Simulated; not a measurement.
# Y2Pb6, r2SCAN: a self-consistent calculation at fixed positions

Program: an electronic-structure code (development build), plane waves with its own PAW datasets. The cell is disordered. It was generated, and needn't be a real material.

## Input

Lengths are in Å, energies in eV and positions fractional. Keys for the starting density, mixing and convergence are left out.

```yaml
crystal:
  lattice:
    - [5.169834, -1.451385, -0.853548]
    - [-0.125458, 6.473449, 0.198026]
    - [-1.079679, -0.351842, 7.202096]
  atoms:
    - { symbol: "Y", position: [0.173798, 0.653135, 0.197412] }
    - { symbol: "Y", position: [0.098889, 0.209605, 0.887005] }
    - { symbol: Pb, position: [0.563328, 0.974699, 0.998779] }
    - { symbol: Pb, position: [0.73104, 0.319653, 0.354226] }
    - { symbol: Pb, position: [0.883129, 0.694176, 0.753421] }
    - { symbol: Pb, position: [0.504557, 0.981663, 0.584124] }
    - { symbol: Pb, position: [0.349623, 0.384694, 0.551066] }
    - { symbol: Pb, position: [0.922992, 0.935938, 0.41536] }
kpoints:
  mp_grid: { grid: [4, 3, 3], shift: [0.5, 0.0, 0.0] }
magnetization:
  spin_polarized: false
scf:
  occupations: { method: fermi_dirac }
  lower_state_search: "off"
hamiltonian:
  pseudopotentials: { kind: paw }
  xc: r2scan
basis:
  ecutwfc: 500
```

## Result

- Free energy: -79243.2949 eV per cell, -9905.4119 eV per atom (its zero depends on the PAW datasets)
- Energy extrapolated to zero smearing: -79243.2050 eV per cell
- Valence electrons: 106
- k-points at the start of the run: 18
- Spin: not polarised

Electrons near each atom are the smooth valence density's integral over a sphere (radii in Å: Y 1.40, Pb 1.40). The spheres may overlap, only waves up to 11 Å⁻¹ are summed, and the values aren't ionic charges.

| Atom | Electrons |
|---|---|
| Y 1 | 8.81 |
| Y 2 | 8.79 |
| Pb 3 | 12.16 |
| Pb 4 | 12.16 |
| Pb 5 | 12.13 |
| Pb 6 | 12.27 |
| Pb 7 | 12.23 |
| Pb 8 | 12.22 |

Long-wave Fourier components of the smooth valence density, as its integral over the cell times exp(-iG·r), in electrons:

| h k l | d, Å | Re | Im |
|---|---|---|---|
| 0 0 1 | 6.954 | -17.6 | 3.76 |
| 0 1 0 | 6.165 | 13.5 | -0.84 |
| 1 0 0 | 4.963 | -0.76 | 7.14 |
| 0 1 -1 | 4.876 | 6.34 | 2.92 |
| 1 0 -1 | 4.774 | 1.29 | -1.52 |
| 1 -1 0 | 4.620 | -5.30 | 0.84 |
| 0 1 1 | 4.388 | 0.15 | 9.10 |
| 1 -1 -1 | 4.261 | -12.7 | -5.67 |
| 1 0 1 | 3.565 | 5.52 | -5.26 |
| 1 -1 1 | 3.536 | -7.71 | 18.9 |
| 0 0 2 | 3.477 | 9.31 | 6.12 |
| 1 1 -1 | 3.424 | -14.0 | 13.3 |
| 1 1 0 | 3.391 | -10.8 | 17.3 |
| 1 0 -2 | 3.361 | -4.21 | -23.4 |

This state isn't known to be the ground state.
